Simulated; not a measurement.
# La2Rh2, PBE: a self-consistent calculation at fixed positions

Program: an electronic-structure code (development build), plane waves with its own PAW datasets. The cell is a known structure type with other elements put in, at an estimated volume. It was generated, and needn't be a real material.

## Input

Lengths are in Å, energies in eV and positions fractional. Keys for the starting density, mixing and convergence are left out.

```yaml
crystal:
  lattice:
    - [4.828664, 0.0, 0.0]
    - [0.0, 4.828664, 0.0]
    - [0.0, 0.0, 4.051506]
  atoms:
    - { symbol: La, position: [0.0, 0.5, 0.5] }
    - { symbol: La, position: [0.5, 0.0, 0.5] }
    - { symbol: Rh, position: [0.0, 0.0, 0.0] }
    - { symbol: Rh, position: [0.5, 0.5, 0.0] }
kpoints:
  mp_grid: { grid: [4, 4, 5], shift: [0.5, 0.5, 0.5] }
magnetization:
  spin_polarized: false
scf:
  occupations: { method: fermi_dirac }
  lower_state_search: "off"
hamiltonian:
  pseudopotentials: { kind: paw }
  xc: pbe
basis:
  ecutwfc: 420
```

## Result

- Free energy: -25308.1571 eV per cell, -6327.0393 eV per atom (its zero depends on the PAW datasets)
- Energy extrapolated to zero smearing: -25308.1125 eV per cell
- Valence electrons: 56
- k-points at the start of the run: 9
- Spin: not polarised

Electrons near each atom are the smooth valence density's integral over a sphere (radii in Å: La 1.40, Rh 1.40). The spheres may overlap, only waves up to 11 Å⁻¹ are summed, and the values aren't ionic charges.

| Atom | Electrons |
|---|---|
| La 1 | 8.30 |
| La 2 | 8.30 |
| Rh 3 | 16.13 |
| Rh 4 | 16.13 |

Long-wave Fourier components of the smooth valence density, as the integral over the cell of the density times exp(-iG·r), in electrons:

| h k l | d, Å | Re | Im |
|---|---|---|---|
| 0 0 1 | 4.051 | 14.2 | 0.00 |
| 1 1 0 | 3.414 | 13.9 | 0.00 |
| 1 -1 0 | 3.414 | 13.9 | 0.00 |
| 1 1 1 | 2.611 | 24.9 | 0.00 |
| 1 1 -1 | 2.611 | 24.9 | 0.00 |
| 1 -1 1 | 2.611 | 24.9 | 0.00 |
| 1 -1 -1 | 2.611 | 24.9 | 0.00 |
| 0 2 0 | 2.414 | 22.3 | 0.00 |
| 2 0 0 | 2.414 | 22.3 | 0.00 |
| 0 2 1 | 2.074 | 10.7 | 0.00 |
| 0 2 -1 | 2.074 | 10.7 | 0.00 |
| 2 0 1 | 2.074 | 10.7 | 0.00 |
| 2 0 -1 | 2.074 | 10.7 | 0.00 |
| 0 0 2 | 2.026 | 16.4 | 0.00 |

This state isn't known to be the ground state.
